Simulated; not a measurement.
# Sb2Ir2, a composed functional: a self-consistent calculation at fixed positions

Program: an electronic-structure code (development build), plane waves with its own PAW datasets. The cell is a known structure type with other elements put in, at an estimated volume. It was generated, and needn't be a real material.

## Input

Lengths are in Å, energies in eV and positions fractional. Keys for the starting density, mixing and convergence are left out.

```yaml
crystal:
  lattice:
    - [4.16763937, 0.0, 0.0]
    - [-2.08381968, 3.60928361, 0.0]
    - [0.0, 0.0, 5.3514053]
  atoms:
    - { symbol: Sb, position: [0.0, 0.0, 0.0] }
    - { symbol: Sb, position: [0.0, 0.0, 0.5] }
    - { symbol: Ir, position: [0.3333, 0.6667, 0.25] }
    - { symbol: Ir, position: [0.6666, 0.3333, 0.75] }
kpoints:
  mp_grid: { grid: [5, 5, 4], shift: [0.0, 0.0, 0.5] }
magnetization:
  spin_polarized: false
scf:
  occupations: { method: fermi_dirac }
  lower_state_search: "off"
hamiltonian:
  pseudopotentials: { kind: paw }
  xc: { exchange: r2scan, correlation: pbesol }
basis:
  ecutwfc: 500
```

## Result

- Free energy: -36938.2341 eV per cell, -9234.5585 eV per atom (its zero depends on the PAW datasets)
- Energy extrapolated to zero smearing: -36938.2029 eV per cell
- Valence electrons: 64
- k-points at the start of the run: 18
- Spin: not polarised

Electrons near each atom are the smooth valence density's integral over a sphere (radii in Å: Sb 1.40, Ir 1.40). The spheres may overlap, only waves up to 11 Å⁻¹ are summed, and the values aren't ionic charges.

| Atom | Electrons |
|---|---|
| Sb 1 | 13.38 |
| Sb 2 | 13.38 |
| Ir 3 | 16.02 |
| Ir 4 | 16.02 |

Long-wave Fourier components of the smooth valence density, as its integral over the cell times exp(-iG·r), in electrons:

| h k l | d, Å | Re | Im |
|---|---|---|---|
| 0 1 0 | 3.609 | 8.51 | 0.00 |
| 1 -1 0 | 3.609 | 8.50 | 0.00 |
| 1 0 0 | 3.609 | 8.50 | 0.00 |
| 0 1 1 | 2.992 | 17.3 | 0.00 |
| 0 1 -1 | 2.992 | -17.3 | 0.00 |
| 1 0 1 | 2.992 | -17.3 | -0.01 |
| 1 0 -1 | 2.992 | 17.3 | 0.01 |
| 1 -1 1 | 2.992 | 17.3 | 0.01 |
| 1 -1 -1 | 2.992 | -17.3 | -0.01 |
| 0 0 2 | 2.676 | -1.71 | 0.00 |
| 0 1 2 | 2.150 | 19.2 | 0.00 |
| 0 1 -2 | 2.150 | 19.2 | 0.00 |
| 1 0 2 | 2.150 | 19.2 | 0.00 |
| 1 0 -2 | 2.150 | 19.2 | 0.00 |

This state isn't known to be the ground state.
